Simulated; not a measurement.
# C2LuGe2, r2SCAN: a self-consistent calculation at fixed positions

Program: an electronic-structure code (development build), plane waves with its own PAW datasets. The cell is a known structure type with other elements put in, then strained and with its atoms displaced. It was generated, and needn't be a real material.

## Input

Lengths are in Å, energies in eV and positions fractional. Keys for the starting density, mixing and convergence are left out.

```yaml
crystal:
  lattice:
    - [3.917985, -0.008261, -0.020292]
    - [-1.966147, 3.42085, -0.004997]
    - [-0.032267, -0.027805, 6.239609]
  atoms:
    - { symbol: C, position: [0.347287, 0.681453, 0.65062] }
    - { symbol: C, position: [0.669181, 0.327747, 0.367341] }
    - { symbol: Lu, position: [0.021942, 0.992295, 0.994022] }
    - { symbol: Ge, position: [0.311717, 0.677294, 0.241089] }
    - { symbol: Ge, position: [0.674838, 0.338022, 0.744228] }
kpoints:
  mp_grid: { grid: [5, 5, 3], shift: [0.0, 0.5, 0.0] }
magnetization:
  spin_polarized: false
scf:
  occupations: { method: methfessel_paxton, width: 0.063 }
  lower_state_search: "off"
hamiltonian:
  pseudopotentials: { kind: paw }
  xc: r2scan
basis:
  ecutwfc: 500
```

## Result

- Free energy: -23846.2106 eV per cell, -4769.2421 eV per atom (its zero depends on the PAW datasets)
- Energy extrapolated to zero smearing: -23846.2101 eV per cell
- Valence electrons: 61
- k-points at the start of the run: 38
- Spin: not polarised

Electrons near each atom are the smooth valence density's integral over a sphere (radii in Å: C 1.06, Lu 1.40, Ge 1.40). The spheres may overlap, only waves up to 11 Å⁻¹ are summed, and the values aren't ionic charges.

| Atom | Electrons |
|---|---|
| C 1 | 3.30 |
| C 2 | 3.27 |
| Lu 3 | 23.00 |
| Ge 4 | 12.97 |
| Ge 5 | 13.02 |

Long-wave Fourier components of the smooth valence density, as its integral over the cell times exp(-iG·r), in electrons:

| h k l | d, Å | Re | Im |
|---|---|---|---|
| 0 0 1 | 6.239 | 18.2 | 1.10 |
| 0 1 0 | 3.417 | 6.02 | 1.47 |
| 1 -1 0 | 3.405 | 3.09 | -4.47 |
| 1 0 0 | 3.393 | 6.81 | -2.77 |
| 0 0 2 | 3.120 | -2.91 | -0.37 |
| 0 1 -1 | 3.008 | 4.64 | 1.92 |
| 1 0 -1 | 2.997 | 32.8 | -3.07 |
| 1 -1 -1 | 2.995 | 5.50 | -4.39 |
| 0 1 1 | 2.986 | 31.8 | 1.59 |
| 1 -1 1 | 2.983 | 30.5 | -0.37 |
| 1 0 1 | 2.964 | 3.87 | -3.75 |
| 0 1 -2 | 2.314 | 19.4 | -1.63 |
| 1 0 -2 | 2.312 | 24.1 | -3.24 |
| 1 -1 -2 | 2.305 | 20.9 | -3.92 |

This state isn't known to be the ground state.
